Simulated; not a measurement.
# MnSrLi2S4, PBEsol +U with spin-orbit coupling: a self-consistent calculation at fixed positions

Program: an electronic-structure code (development build), plane waves with its own PAW datasets. The cell is a known structure type with other elements put in, at an estimated volume. It was generated, and needn't be a real material.

## Input

Lengths are in Å, energies in eV and positions fractional. Keys for the starting density, mixing and convergence are left out.

```yaml
crystal:
  lattice:
    - [-3.22440125, 3.22440125, 3.83403139]
    - [3.22440125, -3.22440125, 3.83403139]
    - [3.22440125, 3.22440125, -3.83403139]
  atoms:
    - { symbol: Mn, position: [0.0, 0.0, 0.0], spin: 4.5, spin_axis: [0.0316, -0.01016, 0.99945] }
    - { symbol: Sr, position: [0.5, 0.5, 0.0] }
    - { symbol: Li, position: [0.25, 0.75, 0.5] }
    - { symbol: Li, position: [0.75, 0.25, 0.5] }
    - { symbol: S, position: [0.03526, 0.03526, 0.4132] }
    - { symbol: S, position: [0.96474, 0.37794, 0.0] }
    - { symbol: S, position: [0.62206, 0.62206, 0.5868] }
    - { symbol: S, position: [0.37794, 0.96474, 0.0] }
kpoints:
  mp_grid: { grid: [4, 4, 4], shift: [0.5, 0.5, 0.5] }
magnetization:
  noncollinear: true
  spin_orbit: true
scf:
  occupations: { method: fermi_dirac }
hamiltonian:
  pseudopotentials: { kind: paw_fr }
  xc: pbesol
  hubbard:
    projectors: all-electron-ortho-atomic
    sites: [{ species: Mn, l: d, u_eff: 6.25 }]
basis:
  ecutwfc: 420
```

## Result

- Free energy: -11313.2644 eV per cell, -1414.1581 eV per atom (its zero depends on the PAW datasets)
- Energy extrapolated to zero smearing: -11313.1888 eV per cell
- Valence electrons: 55
- k-points at the start of the run: 64
- Spin: spinor wavefunctions
- Total spin moment of the cell: about (0.1, 0.0, 3.0) μB

Electrons near each atom are the smooth valence density's integral over a sphere (radii in Å: Mn 1.40, Sr 1.40, Li 1.40, S 1.32). The spheres may overlap, only waves up to 11 Å⁻¹ are summed, and the values aren't ionic charges. The spin moments are the program's own, under a smooth weight round each atom that overlaps its neighbours', so an atom can show some of a neighbour's spin and they needn't add up to the total.

| Atom | Electrons | Spin moment (x, y, z), μB |
|---|---|---|
| Mn 1 | 14.39 | 0.12, -0.04, 3.93 |
| Sr 2 | 8.04 | 0.00, 0.00, 0.00 |
| Li 3 | 2.99 | 0.00, 0.00, -0.03 |
| Li 4 | 2.99 | 0.00, 0.00, -0.03 |
| S 5 | 5.32 | -0.01, 0.00, -0.21 |
| S 6 | 5.32 | -0.01, 0.00, -0.21 |
| S 7 | 5.32 | -0.01, 0.00, -0.21 |
| S 8 | 5.32 | -0.01, 0.00, -0.21 |

Eigenvalues of the Hubbard occupation matrices (spin and orbital together):

- Mn 1 3d: 0.04 0.04 0.10 0.11 0.11 0.94 0.96 0.96 0.99 0.99

Long-wave Fourier components of the smooth valence density, as its integral over the cell times exp(-iG·r), in electrons:

| h k l | d, Å | Re | Im |
|---|---|---|---|
| 0 1 0 | 4.936 | 7.91 | 0.00 |
| 0 1 -1 | 4.936 | 7.91 | 0.00 |
| 1 0 0 | 4.936 | 7.91 | 0.00 |
| 1 0 -1 | 4.936 | 7.91 | 0.00 |
| 0 0 1 | 4.560 | 15.8 | 0.00 |
| 1 -1 0 | 4.560 | 15.8 | 0.00 |
| 1 1 -1 | 3.834 | 5.13 | 0.00 |
| 1 -1 1 | 3.224 | 9.33 | 0.00 |
| 1 -1 -1 | 3.224 | 9.33 | 0.00 |
| 0 2 -1 | 2.935 | 17.9 | 7.92 |
| 1 1 0 | 2.935 | 17.9 | -7.92 |
| 1 1 -2 | 2.935 | 17.9 | -7.92 |
| 2 0 -1 | 2.935 | 17.9 | 7.92 |
| 0 1 1 | 2.699 | 4.60 | -3.81 |

This state isn't known to be the ground state.
